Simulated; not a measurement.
# Pb2O6Rb4, BLYP: a self-consistent calculation at fixed positions

Program: an electronic-structure code (development build), plane waves with its own PAW datasets. The cell is strained, with displaced atoms. It was generated, and needn't be a real material.

## Input

Lengths are in Å, energies in eV and positions fractional. Keys for the starting density, mixing and convergence are left out.

```yaml
crystal:
  lattice:
    - [5.497771, 3.79257, 0.000499]
    - [5.50627, -3.80486, -0.00203]
    - [0.00085, -0.002029, -6.138015]
  atoms:
    - { symbol: Pb, position: [0.115054, 0.900496, 0.771409] }
    - { symbol: Pb, position: [0.892496, 0.1065, 0.26491] }
    - { symbol: O, position: [0.114686, 0.148895, 0.981483] }
    - { symbol: O, position: [0.879923, 0.905268, 0.514889] }
    - { symbol: O, position: [0.885352, 0.861744, 0.004339] }
    - { symbol: O, position: [0.139341, 0.1196, 0.502292] }
    - { symbol: O, position: [0.37125, 0.612546, 0.838957] }
    - { symbol: O, position: [0.591091, 0.387229, 0.309502] }
    - { symbol: Rb, position: [0.508685, 0.206904, 0.743378] }
    - { symbol: Rb, position: [0.48553, 0.822618, 0.231979] }
    - { symbol: Rb, position: [0.806474, 0.541177, 0.753175] }
    - { symbol: Rb, position: [0.23902, 0.473589, 0.242491] }
kpoints:
  mp_grid: { grid: [3, 3, 3], shift: [0.0, 0.0, 0.0] }
magnetization:
  spin_polarized: false
scf:
  occupations: { method: fermi_dirac, width: 0.0285 }
  lower_state_search: "off"
hamiltonian:
  pseudopotentials: { kind: paw }
  xc: blyp
basis:
  ecutwfc: 420
```

## Result

- Free energy: -40402.6484 eV per cell, -3366.8874 eV per atom (its zero depends on the PAW datasets)
- Energy extrapolated to zero smearing: -40402.6484 eV per cell
- Valence electrons: 100
- k-points at the start of the run: 14
- Spin: not polarised

Electrons near each atom are the smooth valence density's integral over a sphere (radii in Å: Pb 1.40, O 0.95, Rb 1.40). The spheres may overlap, only waves up to 11 Å⁻¹ are summed, and the values aren't ionic charges.

| Atom | Electrons |
|---|---|
| Pb 1 | 12.19 |
| Pb 2 | 12.07 |
| O 3 | 5.57 |
| O 4 | 5.63 |
| O 5 | 5.57 |
| O 6 | 5.56 |
| O 7 | 5.55 |
| O 8 | 5.54 |
| Rb 9 | 7.48 |
| Rb 10 | 7.47 |
| Rb 11 | 7.47 |
| Rb 12 | 7.57 |

Long-wave Fourier components of the smooth valence density, as its integral over the cell times exp(-iG·r), in electrons:

| h k l | d, Å | Re | Im |
|---|---|---|---|
| 0 1 0 | 6.259 | 16.8 | -1.21 |
| 1 0 0 | 6.245 | 14.1 | -2.69 |
| 0 0 1 | 6.138 | 2.41 | 0.63 |
| 1 1 0 | 5.502 | 24.4 | 1.63 |
| 0 1 1 | 4.384 | -11.5 | 6.32 |
| 0 1 -1 | 4.381 | 6.95 | 5.47 |
| 1 0 -1 | 4.379 | -6.21 | -7.51 |
| 1 0 1 | 4.377 | 6.85 | -1.32 |
| 1 1 1 | 4.098 | 0.46 | -2.15 |
| 1 1 -1 | 4.096 | -1.32 | 1.02 |
| 1 -1 0 | 3.799 | 21.7 | 0.24 |
| 1 2 0 | 3.306 | 5.74 | -2.60 |
| 2 1 0 | 3.300 | 0.40 | -3.60 |
| 1 -1 -1 | 3.231 | -24.6 | 3.58 |

This state isn't known to be the ground state.
